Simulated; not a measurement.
# BrBi2LaO4, Hartree-Fock: a self-consistent calculation at fixed positions

Program: an electronic-structure code (development build), plane waves with its own PAW datasets. The cell is a known structure type with other elements put in, then strained and with its atoms displaced. It was generated, and needn't be a real material.

## Input

Lengths are in Å, energies in eV and positions fractional. Keys for the starting density, mixing and convergence are left out.

```yaml
crystal:
  lattice:
    - [3.871517, 0.028146, 0.155947]
    - [0.028146, 3.870917, 0.227376]
    - [0.366922, 0.534986, 9.152979]
  atoms:
    - { symbol: Br, position: [0.994735, 0.005649, 0.491745] }
    - { symbol: Bi, position: [0.504089, 0.476705, 0.730174] }
    - { symbol: Bi, position: [0.484526, 0.491226, 0.268766] }
    - { symbol: La, position: [0.987365, 0.984725, 0.01255] }
    - { symbol: O, position: [0.505705, 0.003846, 0.845033] }
    - { symbol: O, position: [0.996217, 0.500737, 0.84163] }
    - { symbol: O, position: [0.50552, 0.009582, 0.149898] }
    - { symbol: O, position: [0.965228, 0.502719, 0.158589] }
kpoints:
  mp_grid: { grid: [3, 3, 1], shift: [0, 0, 0] }
magnetization:
  spin_polarized: false
scf:
  occupations: { method: fermi_dirac }
hamiltonian:
  pseudopotentials: { kind: paw }
  xc: hf
basis:
  ecutwfc: 420
```

## Result

The hybrid ran on the mesh above. Its free energy and density were then corrected to a 5×5×2 mesh, by adding the change that a PBE run showed between the two meshes.

- Free energy: -35684.7972 eV per cell, -4460.5997 eV per atom (its zero depends on the PAW datasets)
- Valence electrons: 72
- k-points at the start of the run: 5
- Spin: not polarised

Electrons near each atom are the smooth valence density's integral over a sphere (radii in Å: Br 1.40, Bi 1.40, La 1.40, O 0.95). The spheres may overlap, only waves up to 11 Å⁻¹ are summed, and the values aren't ionic charges.

| Atom | Electrons |
|---|---|
| Br 1 | 6.21 |
| Bi 2 | 12.75 |
| Bi 3 | 12.70 |
| La 4 | 8.35 |
| O 5 | 5.92 |
| O 6 | 5.88 |
| O 7 | 5.94 |
| O 8 | 5.97 |

Long-wave Fourier components of the smooth valence density, as its integral over the cell times exp(-iG·r), in electrons:

| h k l | d, Å | Re | Im |
|---|---|---|---|
| 0 0 1 | 9.084 | 13.0 | -0.92 |
| 0 0 2 | 4.542 | -17.5 | -0.73 |
| 1 0 0 | 3.862 | -9.39 | 1.51 |
| 0 1 0 | 3.851 | -9.22 | -1.84 |
| 0 1 1 | 3.703 | 4.90 | 0.21 |
| 1 0 1 | 3.660 | 3.14 | 0.59 |
| 1 0 -1 | 3.457 | 3.61 | 1.87 |
| 0 1 -1 | 3.406 | 3.32 | 0.99 |
| 0 1 2 | 3.121 | 23.5 | 1.59 |
| 1 0 2 | 3.064 | 23.1 | 0.45 |
| 0 0 3 | 3.028 | -11.4 | -1.76 |
| 1 0 -2 | 2.834 | 18.7 | 0.30 |
| 0 1 -2 | 2.782 | 20.6 | 1.94 |
| 1 1 0 | 2.737 | 2.38 | 2.20 |

This state isn't known to be the ground state.
